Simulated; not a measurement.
# Sc2Si2O7Ti2Mg2, PBE: a self-consistent calculation at fixed positions

Program: an electronic-structure code (development build), plane waves with its own PAW datasets. The cell is a stack of two films. It was generated, and needn't be a real material.

## Input

Lengths are in Å, energies in eV and positions fractional. Keys for the starting density, mixing and convergence are left out.

```yaml
crystal:
  lattice:
    - [4.923033, -0.113025, -0.036655]
    - [0.205855, 5.20147, -0.049594]
    - [-0.079056, -0.099228, 10.968771]
  atoms:
    - { symbol: Sc, position: [0.843121, 0.756995, 0.299333] }
    - { symbol: Sc, position: [0.61276, 0.622416, 0.020559] }
    - { symbol: Si, position: [0.384034, 0.302401, 0.264418] }
    - { symbol: Si, position: [0.054305, 0.06025, 0.066264] }
    - { symbol: O, position: [0.239521, 0.222152, 0.15934] }
    - { symbol: O, position: [0.548478, 0.021327, 0.342867] }
    - { symbol: O, position: [0.619021, 0.534464, 0.439829] }
    - { symbol: O, position: [0.211499, 0.534794, 0.35787] }
    - { symbol: O, position: [0.856403, 0.923236, 0.124541] }
    - { symbol: O, position: [0.935908, 0.057164, 0.441054] }
    - { symbol: O, position: [0.595337, 0.488219, 0.228825] }
    - { symbol: Ti, position: [0.722975, 0.542994, 0.638793], spin: 0.25 }
    - { symbol: Ti, position: [0.727926, 0.200164, 0.860463], spin: 0.25 }
    - { symbol: Mg, position: [0.230672, 0.038914, 0.627086] }
    - { symbol: Mg, position: [0.219542, 0.654084, 0.860071] }
kpoints:
  mp_grid: { grid: [4, 4, 2], shift: [0.0, 0.5, 0.0] }
magnetization:
  spin_polarized: true
scf:
  occupations: { method: cold, width: 0.0645 }
  lower_state_search: "off"
hamiltonian:
  pseudopotentials: { kind: paw }
  xc: pbe
basis:
  ecutwfc: 420
```

## Result

- Free energy: -18356.2080 eV per cell, -1223.7472 eV per atom (its zero depends on the PAW datasets)
- Valence electrons: 116
- Spin: collinear
- Total spin moment of the cell: about 2.6 μB

Electrons near each atom are the smooth valence density's integral over a sphere (radii in Å: Sc 1.40, Si 1.40, O 0.95, Ti 1.40, Mg 1.40). The spheres may overlap, only waves up to 11 Å⁻¹ are summed, and the values aren't ionic charges. The spin moments are the program's own, from other spheres that don't overlap.

| Atom | Electrons | Spin moment, μB |
|---|---|---|
| Sc 1 | 9.90 | 0.01 |
| Sc 2 | 9.44 | 0.25 |
| Si 3 | 7.81 | 0.00 |
| Si 4 | 6.53 | 0.00 |
| O 5 | 6.17 | -0.01 |
| O 6 | 5.58 | -0.29 |
| O 7 | 5.40 | -0.56 |
| O 8 | 5.59 | -0.29 |
| O 9 | 6.04 | 0.01 |
| O 10 | 5.34 | -0.68 |
| O 11 | 5.96 | -0.01 |
| Ti 12 | 10.38 | 1.12 |
| Ti 13 | 10.54 | 1.53 |
| Mg 14 | 8.60 | -0.01 |
| Mg 15 | 8.88 | 0.00 |

Long-wave Fourier components of the smooth valence density, as its integral over the cell times exp(-iG·r), in electrons:

| h k l | d, Å | Re | Im |
|---|---|---|---|
| 0 0 1 | 10.966 | -0.41 | -13.3 |
| 0 0 2 | 5.483 | -7.58 | 8.01 |
| 0 1 0 | 5.204 | -7.27 | 6.19 |
| 1 0 0 | 4.923 | -5.30 | 16.9 |
| 0 1 -1 | 4.736 | -5.71 | 1.60 |
| 0 1 1 | 4.668 | 2.95 | -1.15 |
| 1 0 -1 | 4.515 | -6.45 | -0.89 |
| 1 0 1 | 4.468 | 2.42 | 2.44 |
| 0 1 -2 | 3.810 | 4.85 | 7.30 |
| 0 1 2 | 3.740 | -2.23 | -3.55 |
| 1 0 -2 | 3.689 | 2.91 | 4.33 |
| 0 0 3 | 3.655 | 7.01 | 6.91 |
| 1 0 2 | 3.638 | -2.66 | 0.97 |
| 1 1 0 | 3.606 | 10.2 | -4.98 |

This state isn't known to be the ground state.
